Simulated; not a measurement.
# F2O2KAm, B3LYP: a self-consistent calculation at fixed positions

Program: an electronic-structure code (development build), plane waves with its own PAW datasets. The cell matches entry 4124620 of the Crystallography Open Database, at 1.032 times its volume per atom.

## Input

Lengths are in Å, energies in eV and positions fractional. Keys for the starting density, mixing and convergence are left out.

```yaml
crystal:
  lattice:
    - [1.326341, -4.051944, 0.0]
    - [0.0, 2.243049, -3.625766]
    - [5.526149, 4.051944, 0.0]
  atoms:
    - { symbol: F, position: [0.356, 0.644, 0.068] }
    - { symbol: F, position: [0.644, 0.356, 0.932] }
    - { symbol: O, position: [0.102, 0.898, 0.306] }
    - { symbol: O, position: [0.898, 0.102, 0.694] }
    - { symbol: K, position: [0.5, 0.5, 0.5] }
    - { symbol: Am, position: [0.0, 0.0, 0.0] }
kpoints:
  mp_grid: { grid: [3, 3, 2], shift: [0, 0, 0] }
magnetization:
  spin_polarized: false
scf:
  occupations: { method: fermi_dirac }
hamiltonian:
  pseudopotentials: { kind: paw }
  xc: b3lyp
basis:
  ecutwfc: 420
```

## Result

The hybrid ran on the mesh above. Its free energy and density were then corrected to a 5×5×3 mesh, by adding the change that a BLYP run showed between the two meshes.

- Free energy: -19931.7234 eV per cell, -3321.9539 eV per atom (its zero depends on the PAW datasets)
- Valence electrons: 52
- k-points at the start of the run: 8
- Spin: not polarised

Electrons near each atom are the smooth valence density's integral over a sphere (radii in Å: F 0.96, O 0.95, K 1.40, Am 1.40). The spheres may overlap, only waves up to 11 Å⁻¹ are summed, and the values aren't ionic charges.

| Atom | Electrons |
|---|---|
| F 1 | 6.74 |
| F 2 | 6.74 |
| O 3 | 5.64 |
| O 4 | 5.64 |
| K 5 | 7.86 |
| Am 6 | 14.57 |

Long-wave Fourier components of the smooth valence density, as the integral over the cell of the density times exp(-iG·r), in electrons:

| h k l | d, Å | Re | Im |
|---|---|---|---|
| 0 0 1 | 6.395 | 14.6 | 0.00 |
| 1 -1 -1 | 3.626 | 4.83 | 0.00 |
| 1 0 0 | 3.626 | 4.83 | 0.00 |
| 0 1 0 | 3.626 | 4.83 | 0.00 |
| 1 -1 0 | 3.446 | 15.4 | 0.00 |
| 1 0 -1 | 3.446 | 15.4 | 0.00 |
| 0 1 1 | 3.446 | 15.4 | 0.00 |
| 0 0 2 | 3.198 | 14.6 | 0.00 |
| 1 0 1 | 2.926 | -3.93 | 0.00 |
| 0 1 -1 | 2.926 | -3.93 | 0.00 |
| 1 -1 -2 | 2.926 | -3.94 | 0.00 |
| 1 -1 1 | 2.661 | -3.46 | 0.00 |
| 0 1 2 | 2.661 | -3.48 | 0.00 |
| 1 0 -2 | 2.661 | -3.48 | 0.00 |

This state isn't known to be the ground state.
